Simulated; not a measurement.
# Bi2V2, a composed functional: a self-consistent calculation at fixed positions

Program: an electronic-structure code (development build), plane waves with its own PAW datasets. The cell is a known structure type with other elements put in, at an estimated volume. It was generated, and needn't be a real material.

## Input

Lengths are in Å, energies in eV and positions fractional. Keys for the starting density, mixing and convergence are left out.

```yaml
crystal:
  lattice:
    - [2.295182, 3.97537, 0.0]
    - [-2.295182, 3.97537, 0.0]
    - [0.0, 0.0, 7.400156]
  atoms:
    - { symbol: Bi, position: [0.3333, 0.3334, 0.382] }
    - { symbol: Bi, position: [0.6666, 0.6667, 0.882] }
    - { symbol: V, position: [0.3333, 0.3334, 0.0], spin: 2.0 }
    - { symbol: V, position: [0.6666, 0.6667, 0.5], spin: 2.0 }
kpoints:
  mp_grid: { grid: [5, 5, 3], shift: [0, 0, 0] }
magnetization:
  spin_polarized: true
scf:
  occupations: { method: fermi_dirac, width: 0.064 }
hamiltonian:
  pseudopotentials: { kind: paw }
  xc:
    exchange: pbe
    correlation: pbe
    exx: { coeff: 0.244, omega: 0.139 }
basis:
  ecutwfc: 420
```

## Result

- Free energy: -30620.6740 eV per cell, -7655.1685 eV per atom (its zero depends on the PAW datasets)
- Energy extrapolated to zero smearing: -30620.6740 eV per cell
- Valence electrons: 56
- k-points at the start of the run: 18
- Spin: collinear
- Total spin moment of the cell: about 4.0 μB

Electrons near each atom are the smooth valence density's integral over a sphere (radii in Å: Bi 1.40, V 1.40). The spheres may overlap, only waves up to 11 Å⁻¹ are summed, and the values aren't ionic charges. The spin moments are the program's own, from other spheres that don't overlap.

| Atom | Electrons | Spin moment, μB |
|---|---|---|
| Bi 1 | 13.07 | -0.17 |
| Bi 2 | 13.07 | -0.17 |
| V 3 | 11.74 | 2.22 |
| V 4 | 11.74 | 2.22 |

Long-wave Fourier components of the smooth valence density, as its integral over the cell times exp(-iG·r), in electrons:

| h k l | d, Å | Re | Im |
|---|---|---|---|
| 1 0 0 | 3.975 | -20.0 | -0.01 |
| 0 1 0 | 3.975 | -20.0 | 0.01 |
| 1 1 0 | 3.975 | -20.0 | 0.00 |
| 0 0 2 | 3.700 | 20.5 | 19.4 |
| 1 0 1 | 3.502 | -10.8 | -3.96 |
| 1 0 -1 | 3.502 | 10.8 | -3.96 |
| 0 1 1 | 3.502 | -10.8 | -3.96 |
| 0 1 -1 | 3.502 | 10.8 | -3.96 |
| 1 1 1 | 3.502 | 10.8 | 3.96 |
| 1 1 -1 | 3.502 | -10.8 | 3.96 |
| 1 0 2 | 2.708 | -8.36 | -6.92 |
| 1 0 -2 | 2.708 | -8.37 | 6.92 |
| 0 1 2 | 2.708 | -8.37 | -6.92 |
| 0 1 -2 | 2.708 | -8.36 | 6.92 |

This state isn't known to be the ground state.
